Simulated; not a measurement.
# La3Mg3Tl3, PBE0: a self-consistent calculation at fixed positions

Program: an electronic-structure code (development build), plane waves with its own PAW datasets. The cell is strained, with displaced atoms. It was generated, and needn't be a real material.

## Input

Lengths are in Å, energies in eV and positions fractional. Keys for the starting density, mixing and convergence are left out.

```yaml
crystal:
  lattice:
    - [7.790889, -0.11921, 0.029322]
    - [-3.998683, 6.875602, -0.007346]
    - [0.017933, 0.005166, 4.809812]
  atoms:
    - { symbol: La, position: [0.422927, 0.008538, 0.986684] }
    - { symbol: La, position: [0.569353, 0.54569, 0.017611] }
    - { symbol: La, position: [0.982562, 0.420988, 0.995085] }
    - { symbol: Mg, position: [0.759269, 0.038702, 0.487735] }
    - { symbol: Mg, position: [0.215811, 0.290305, 0.487769] }
    - { symbol: Mg, position: [0.038158, 0.795722, 0.443838] }
    - { symbol: Tl, position: [0.987177, 0.989318, 0.01177] }
    - { symbol: Tl, position: [0.677769, 0.359538, 0.518421] }
    - { symbol: Tl, position: [0.304543, 0.650644, 0.460464] }
kpoints:
  mp_grid: { grid: [2, 2, 2], shift: [0, 0, 0] }
magnetization:
  spin_polarized: false
scf:
  occupations: { method: gaussian, width: 0.0504 }
hamiltonian:
  pseudopotentials: { kind: paw }
  xc: pbe0
basis:
  ecutwfc: 420
```

## Result

The hybrid ran on the mesh above. Its free energy and density were then corrected to a 3×3×4 mesh, by adding the change that a PBE run showed between the two meshes.

- Free energy: -58869.9167 eV per cell, -6541.1019 eV per atom (its zero depends on the PAW datasets)
- Valence electrons: 102
- k-points at the start of the run: 8
- Spin: not polarised

Electrons near each atom are the smooth valence density's integral over a sphere (radii in Å: La 1.40, Mg 1.40, Tl 1.40). The spheres may overlap, only waves up to 11 Å⁻¹ are summed, and the values aren't ionic charges.

| Atom | Electrons |
|---|---|
| La 1 | 8.10 |
| La 2 | 8.13 |
| La 3 | 8.16 |
| Mg 4 | 8.87 |
| Mg 5 | 8.98 |
| Mg 6 | 8.91 |
| Tl 7 | 11.43 |
| Tl 8 | 11.53 |
| Tl 9 | 11.52 |

Long-wave Fourier components of the smooth valence density, as its integral over the cell times exp(-iG·r), in electrons:

| h k l | d, Å | Re | Im |
|---|---|---|---|
| 1 -1 0 | 6.852 | 0.04 | 0.69 |
| 0 1 0 | 6.814 | -0.80 | -3.27 |
| 1 0 0 | 6.675 | 6.88 | -0.98 |
| 0 0 1 | 4.810 | -13.4 | -6.26 |
| 1 -2 0 | 3.977 | 3.75 | 3.64 |
| 1 -1 1 | 3.947 | 7.83 | -6.07 |
| 0 1 1 | 3.934 | 11.7 | 1.12 |
| 1 -1 -1 | 3.927 | 5.86 | -2.86 |
| 0 1 -1 | 3.925 | 2.03 | 1.70 |
| 1 0 1 | 3.916 | -1.35 | -0.01 |
| 2 -1 0 | 3.894 | 14.6 | -1.94 |
| 1 0 -1 | 3.888 | 4.81 | 5.70 |
| 1 1 0 | 3.873 | 18.7 | 6.98 |
| 2 -2 0 | 3.426 | 0.20 | 0.88 |

This state isn't known to be the ground state.
